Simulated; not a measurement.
# Sb2TeSe2, a composed functional: a self-consistent calculation at fixed positions

Program: an electronic-structure code (development build), plane waves with its own PAW datasets. The cell is strained, with displaced atoms. It was generated, and needn't be a real material.

## Input

Lengths are in Å, energies in eV and positions fractional. Keys for the starting density, mixing and convergence are left out.

```yaml
crystal:
  lattice:
    - [2.076078, 3.652945, 0.041666]
    - [-1.952365, 3.58152, 0.026347]
    - [-0.004611, -2.317601, 9.577295]
  atoms:
    - { symbol: Sb, position: [0.361985, 0.363884, 0.161181] }
    - { symbol: Sb, position: [0.581993, 0.615968, 0.784936] }
    - { symbol: Te, position: [0.180544, 0.196472, 0.643731] }
    - { symbol: Se, position: [0.752373, 0.801529, 0.372972] }
    - { symbol: Se, position: [0.020554, 0.968753, 0.008154] }
kpoints:
  mp_grid: { grid: [4, 4, 1], shift: [0, 0, 0] }
magnetization:
  spin_polarized: false
scf:
  occupations: { method: fermi_dirac }
hamiltonian:
  pseudopotentials: { kind: paw }
  xc:
    exchange: pbe
    correlation: pbe
    exx: { coeff: 0.108, omega: 0.146 }
basis:
  ecutwfc: 420
```

## Result

The hybrid ran on the mesh above. Its free energy and density were then corrected to a 5×5×2 mesh, by adding the change that a PBE run showed between the two meshes.

- Free energy: -30893.1525 eV per cell, -6178.6305 eV per atom (its zero depends on the PAW datasets)
- Valence electrons: 78
- k-points at the start of the run: 10
- Spin: not polarised

Electrons near each atom are the smooth valence density's integral over a sphere (radii in Å: Sb 1.40, Te 1.40, Se 1.40). The spheres may overlap, only waves up to 11 Å⁻¹ are summed, and the values aren't ionic charges.

| Atom | Electrons |
|---|---|
| Sb 1 | 12.84 |
| Sb 2 | 13.17 |
| Te 3 | 14.21 |
| Se 4 | 14.78 |
| Se 5 | 15.02 |

Long-wave Fourier components of the smooth valence density, as the integral over the cell of the density times exp(-iG·r), in electrons:

| h k l | d, Å | Re | Im |
|---|---|---|---|
| 0 0 1 | 9.598 | 5.73 | 1.74 |
| 0 0 2 | 4.799 | -5.58 | -5.39 |
| 1 1 -1 | 3.579 | -1.86 | -0.11 |
| 1 0 0 | 3.551 | 1.42 | -1.90 |
| 1 1 0 | 3.522 | -5.21 | -2.31 |
| 1 0 -1 | 3.453 | -1.21 | -6.49 |
| 0 1 0 | 3.443 | 5.03 | 2.74 |
| 0 1 -1 | 3.368 | -1.44 | 0.43 |
| 1 0 1 | 3.219 | 8.22 | -6.75 |
| 1 1 -2 | 3.206 | 9.53 | 8.64 |
| 0 0 3 | 3.200 | 13.6 | -13.6 |
| 0 1 1 | 3.127 | 4.97 | -4.00 |
| 1 1 1 | 3.088 | 46.4 | 10.7 |
| 1 0 -2 | 3.014 | 46.5 | 2.29 |

This state isn't known to be the ground state.
